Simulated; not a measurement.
# Ti2B2Sb2, r2SCAN: a self-consistent calculation at fixed positions

Program: an electronic-structure code (development build), plane waves with its own PAW datasets. The cell is a known structure type with other elements put in, at an estimated volume. It was generated, and needn't be a real material.

## Input

Lengths are in Å, energies in eV and positions fractional. Keys for the starting density, mixing and convergence are left out.

```yaml
crystal:
  lattice:
    - [3.417064, 0.0, 0.0]
    - [0.0, 3.417064, 0.0]
    - [0.0, 0.0, 7.581098]
  atoms:
    - { symbol: Ti, position: [0.25, 0.25, 0.24875] }
    - { symbol: Ti, position: [0.75, 0.75, 0.75125] }
    - { symbol: B, position: [0.75, 0.25, 0.0] }
    - { symbol: B, position: [0.25, 0.75, 0.0] }
    - { symbol: Sb, position: [0.25, 0.25, 0.61556] }
    - { symbol: Sb, position: [0.75, 0.75, 0.38444] }
kpoints:
  mp_grid: { grid: [5, 5, 3], shift: [0.0, 0.0, 0.0] }
magnetization:
  spin_polarized: false
scf:
  occupations: { method: methfessel_paxton, width: 0.212 }
  lower_state_search: "off"
hamiltonian:
  pseudopotentials: { kind: paw }
  xc: r2scan
basis:
  ecutwfc: 500
```

## Result

- Free energy: -18317.3518 eV per cell, -3052.8920 eV per atom (its zero depends on the PAW datasets)
- Energy extrapolated to zero smearing: -18317.3548 eV per cell
- Valence electrons: 60
- k-points at the start of the run: 12
- Spin: not polarised

Electrons near each atom are the smooth valence density's integral over a sphere (radii in Å: Ti 1.40, B 1.15, Sb 1.40). The spheres may overlap, only waves up to 11 Å⁻¹ are summed, and the values aren't ionic charges.

| Atom | Electrons |
|---|---|
| Ti 1 | 11.22 |
| Ti 2 | 11.22 |
| B 3 | 2.35 |
| B 4 | 2.35 |
| Sb 5 | 13.57 |
| Sb 6 | 13.57 |

Long-wave Fourier components of the smooth valence density, as its integral over the cell times exp(-iG·r), in electrons:

| h k l | d, Å | Re | Im |
|---|---|---|---|
| 0 0 1 | 7.581 | -14.8 | 0.00 |
| 0 0 2 | 3.791 | -11.2 | 0.00 |
| 0 1 1 | 3.115 | -2.85 | 0.00 |
| 0 1 -1 | 3.115 | 2.85 | 0.00 |
| 1 0 1 | 3.115 | -2.85 | 0.00 |
| 1 0 -1 | 3.115 | 2.85 | 0.00 |
| 0 1 2 | 2.538 | -15.3 | 0.00 |
| 0 1 -2 | 2.538 | 15.3 | 0.00 |
| 1 0 2 | 2.538 | -15.3 | 0.00 |
| 1 0 -2 | 2.538 | 15.3 | 0.00 |
| 0 0 3 | 2.527 | 10.2 | 0.00 |
| 1 1 0 | 2.416 | -24.7 | 0.00 |
| 1 -1 0 | 2.416 | 24.7 | 0.00 |
| 1 1 1 | 2.302 | 11.6 | 0.00 |

This state isn't known to be the ground state.
